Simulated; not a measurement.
# N4S4Sr2C4, PBE: a self-consistent calculation at fixed positions

Program: an electronic-structure code (development build), plane waves with its own PAW datasets. The cell is strained, with displaced atoms. It was generated, and needn't be a real material.

## Input

Lengths are in Å, energies in eV and positions fractional. Keys for the starting density, mixing and convergence are left out.

```yaml
crystal:
  lattice:
    - [4.907127, 3.311633, 0.02297]
    - [4.920605, -3.33167, 0.042012]
    - [0.12998, 0.023162, -8.096292]
  atoms:
    - { symbol: "N", position: [0.723857, 0.159797, 0.445139] }
    - { symbol: "N", position: [0.837152, 0.283521, 0.055596] }
    - { symbol: "N", position: [0.279415, 0.837164, 0.551759] }
    - { symbol: "N", position: [0.160693, 0.721745, 0.949075] }
    - { symbol: S, position: [0.240563, 0.343847, 0.327368] }
    - { symbol: S, position: [0.649854, 0.753797, 0.172243] }
    - { symbol: S, position: [0.758404, 0.649561, 0.672869] }
    - { symbol: S, position: [0.3512, 0.248699, 0.825328] }
    - { symbol: Sr, position: [0.096397, 0.900018, 0.247126] }
    - { symbol: Sr, position: [0.904097, 0.102282, 0.752414] }
    - { symbol: C, position: [0.516868, 0.24135, 0.397205] }
    - { symbol: C, position: [0.760572, 0.477432, 0.10298] }
    - { symbol: C, position: [0.478739, 0.7605, 0.601983] }
    - { symbol: C, position: [0.233247, 0.524995, 0.898491] }
kpoints:
  mp_grid: { grid: [4, 3, 3], shift: [0.5, 0.0, 0.5] }
magnetization:
  spin_polarized: false
scf:
  occupations: { method: gaussian, width: 0.0815 }
  lower_state_search: "off"
hamiltonian:
  pseudopotentials: { kind: paw }
  xc: pbe
basis:
  ecutwfc: 420
```

## Result

- Free energy: -13242.4645 eV per cell, -945.8903 eV per atom (its zero depends on the PAW datasets)
- Energy extrapolated to zero smearing: -13242.4645 eV per cell
- Valence electrons: 80
- k-points at the start of the run: 18
- Spin: not polarised

Electrons near each atom are the smooth valence density's integral over a sphere (radii in Å: N 1.02, S 1.32, Sr 1.40, C 1.06). The spheres may overlap, only waves up to 11 Å⁻¹ are summed, and the values aren't ionic charges.

| Atom | Electrons |
|---|---|
| N 1 | 5.26 |
| N 2 | 5.44 |
| N 3 | 5.34 |
| N 4 | 5.38 |
| S 5 | 5.69 |
| S 6 | 5.71 |
| S 7 | 5.66 |
| S 8 | 5.68 |
| Sr 9 | 7.99 |
| Sr 10 | 7.98 |
| C 11 | 4.74 |
| C 12 | 5.01 |
| C 13 | 4.83 |
| C 14 | 4.89 |

Long-wave Fourier components of the smooth valence density, as the integral over the cell of the density times exp(-iG·r), in electrons:

| h k l | d, Å | Re | Im |
|---|---|---|---|
| 0 0 1 | 8.097 | 0.24 | -0.23 |
| 0 1 0 | 5.514 | 3.71 | -0.06 |
| 1 0 0 | 5.493 | 4.46 | 0.00 |
| 1 1 0 | 4.914 | 13.0 | -0.30 |
| 1 0 1 | 4.567 | 8.61 | 0.09 |
| 0 1 1 | 4.559 | -8.28 | -0.05 |
| 0 1 -1 | 4.556 | -8.39 | 0.36 |
| 1 0 -1 | 4.525 | 8.26 | 0.14 |
| 1 1 1 | 4.218 | 0.28 | 0.05 |
| 1 1 -1 | 4.183 | 0.29 | 0.12 |
| 0 0 2 | 4.048 | -4.73 | -0.18 |
| 1 -1 0 | 3.322 | -2.39 | -0.13 |
| 1 0 2 | 3.275 | 6.49 | -0.13 |
| 0 1 2 | 3.264 | 6.88 | 0.67 |

This state isn't known to be the ground state.
